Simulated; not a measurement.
# O8Fe4Mn2, PBE +U: a self-consistent calculation at fixed positions

Program: an electronic-structure code (development build), plane waves with its own PAW datasets. The cell matches entry 1528316 of the Crystallography Open Database, at 0.971 times its volume per atom.

## Input

Lengths are in Å, energies in eV and positions fractional. Keys for the starting density, mixing and convergence are left out.

```yaml
crystal:
  lattice:
    - [0.0, 4.20730773, 4.20730773]
    - [4.20730773, 0.0, 4.20730773]
    - [4.20730773, 4.20730773, 0.0]
  atoms:
    - { symbol: O, position: [0.2639, 0.2639, 0.2639] }
    - { symbol: O, position: [0.2917, 0.7361, 0.7361] }
    - { symbol: O, position: [0.2639, 0.2639, 0.7083] }
    - { symbol: O, position: [0.7361, 0.2917, 0.7361] }
    - { symbol: O, position: [0.7083, 0.2639, 0.2639] }
    - { symbol: O, position: [0.7361, 0.7361, 0.7361] }
    - { symbol: O, position: [0.2639, 0.7083, 0.2639] }
    - { symbol: O, position: [0.7361, 0.7361, 0.2917] }
    - { symbol: Fe, position: [0.5, 0.5, 0.5], spin: 4.0 }
    - { symbol: Fe, position: [0.0, 0.5, 0.5], spin: 4.0 }
    - { symbol: Fe, position: [0.5, 0.5, 0.0], spin: 4.0 }
    - { symbol: Fe, position: [0.5, 0.0, 0.5], spin: 4.0 }
    - { symbol: Mn, position: [0.125, 0.125, 0.125], spin: 4.5 }
    - { symbol: Mn, position: [0.875, 0.875, 0.875], spin: 4.5 }
kpoints:
  mp_grid: { grid: [4, 4, 4], shift: [0.0, 0.0, 0.0] }
magnetization:
  spin_polarized: true
scf:
  occupations: { method: fermi_dirac }
hamiltonian:
  pseudopotentials: { kind: paw }
  xc: pbe
  hubbard:
    projectors: all-electron-ortho-atomic
    sites:
      - { species: Fe, l: d, u_eff: 3.61 }
      - { species: Mn, l: d, u_eff: 6.49 }
basis:
  ecutwfc: 420
```

## Result

- Free energy: -30248.3411 eV per cell, -2160.5958 eV per atom (its zero depends on the PAW datasets)
- Energy extrapolated to zero smearing: -30248.3400 eV per cell
- Valence electrons: 142
- k-points at the start of the run: 8
- Spin: collinear
- Total spin moment of the cell: about 10.0 μB

Electrons near each atom are the smooth valence density's integral over a sphere (radii in Å: O 0.95, Fe 1.40, Mn 1.40). The spheres may overlap, only waves up to 11 Å⁻¹ are summed, and the values aren't ionic charges. The spin moments are the program's own, from other spheres that don't overlap.

| Atom | Electrons | Spin moment, μB |
|---|---|---|
| O 1 | 5.79 | 0.28 |
| O 2 | 5.79 | 0.28 |
| O 3 | 5.79 | 0.28 |
| O 4 | 5.79 | 0.28 |
| O 5 | 5.79 | 0.28 |
| O 6 | 5.79 | 0.28 |
| O 7 | 5.79 | 0.28 |
| O 8 | 5.79 | 0.28 |
| Fe 9 | 16.03 | 3.89 |
| Fe 10 | 16.03 | 3.89 |
| Fe 11 | 16.03 | 3.89 |
| Fe 12 | 16.03 | 3.89 |
| Mn 13 | 14.37 | -4.01 |
| Mn 14 | 14.37 | -4.01 |

Long-wave Fourier components of the smooth valence density, as its integral over the cell times exp(-iG·r), in electrons:

| h k l | d, Å | Re | Im |
|---|---|---|---|
| 0 0 1 | 4.858 | -15.0 | 0.00 |
| 0 1 0 | 4.858 | -15.0 | 0.00 |
| 1 0 0 | 4.858 | -15.0 | 0.00 |
| 1 1 1 | 4.858 | 15.0 | 0.00 |
| 0 1 -1 | 2.975 | 21.6 | 0.00 |
| 1 0 -1 | 2.975 | 21.6 | 0.00 |
| 1 1 2 | 2.975 | -21.6 | 0.00 |
| 1 2 1 | 2.975 | -21.6 | 0.00 |
| 1 -1 0 | 2.975 | 21.6 | 0.00 |
| 2 1 1 | 2.975 | -21.6 | 0.00 |
| 0 1 2 | 2.537 | -31.8 | 0.00 |
| 0 2 1 | 2.537 | -31.8 | 0.00 |
| 1 0 2 | 2.537 | -31.8 | 0.00 |
| 1 1 -1 | 2.537 | 31.8 | 0.00 |

This state isn't known to be the ground state.
